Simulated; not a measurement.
# Br4Be2, a composed functional: a self-consistent calculation at fixed positions

Program: an electronic-structure code (development build), plane waves with its own PAW datasets. The cell is strained, with displaced atoms. It was generated, and needn't be a real material.

## Input

Lengths are in Å, energies in eV and positions fractional. Keys for the starting density, mixing and convergence are left out.

```yaml
crystal:
  lattice:
    - [0.007075, -0.012739, 5.76509]
    - [5.726747, -0.013132, 0.007108]
    - [2.847569, 5.201682, -2.890947]
  atoms:
    - { symbol: Br, position: [0.153698, 0.130161, 0.230036] }
    - { symbol: Br, position: [0.896171, 0.918259, 0.764389] }
    - { symbol: Br, position: [0.37229, 0.332044, 0.795583] }
    - { symbol: Br, position: [0.586247, 0.671616, 0.238613] }
    - { symbol: Be, position: [0.266857, 0.994566, 0.018312] }
    - { symbol: Be, position: [0.755591, 0.907724, 0.053593] }
kpoints:
  mp_grid: { grid: [4, 4, 4], shift: [0.0, 0.5, 0.5] }
magnetization:
  spin_polarized: false
scf:
  occupations: { method: fermi_dirac }
  lower_state_search: "off"
hamiltonian:
  pseudopotentials: { kind: paw }
  xc: { exchange: { slater: 0.77, b88: 0.23 }, correlation: pbe }
basis:
  ecutwfc: 420
```

## Result

- Free energy: -10924.2780 eV per cell, -1820.7130 eV per atom (its zero depends on the PAW datasets)
- Energy extrapolated to zero smearing: -10924.2780 eV per cell
- Valence electrons: 32
- k-points at the start of the run: 32
- Spin: not polarised

Electrons near each atom are the smooth valence density's integral over a sphere (radii in Å: Br 1.40, Be 1.31). The spheres may overlap, only waves up to 11 Å⁻¹ are summed, and the values aren't ionic charges.

| Atom | Electrons |
|---|---|
| Br 1 | 6.05 |
| Br 2 | 6.06 |
| Br 3 | 6.07 |
| Br 4 | 6.23 |
| Be 5 | 2.39 |
| Be 6 | 1.79 |

Long-wave Fourier components of the smooth valence density, as its integral over the cell times exp(-iG·r), in electrons:

| h k l | d, Å | Re | Im |
|---|---|---|---|
| 0 0 1 | 5.202 | 5.34 | -0.58 |
| 1 0 -1 | 5.052 | 0.24 | -3.29 |
| 1 0 0 | 5.033 | -1.03 | -2.28 |
| 0 1 0 | 5.027 | 5.17 | -0.67 |
| 0 1 1 | 5.007 | 4.68 | -0.17 |
| 1 1 0 | 4.068 | -1.21 | -0.65 |
| 1 -1 -1 | 4.058 | 0.57 | -0.62 |
| 1 1 -1 | 3.215 | 11.5 | -0.99 |
| 1 -1 0 | 3.200 | 12.2 | 0.58 |
| 1 -1 -2 | 3.199 | -11.8 | -2.06 |
| 1 1 1 | 3.194 | -12.5 | 1.62 |
| 1 0 -2 | 2.978 | -0.34 | 1.19 |
| 0 1 -1 | 2.973 | -0.83 | -0.68 |
| 1 0 1 | 2.966 | -0.88 | 0.56 |

This state isn't known to be the ground state.
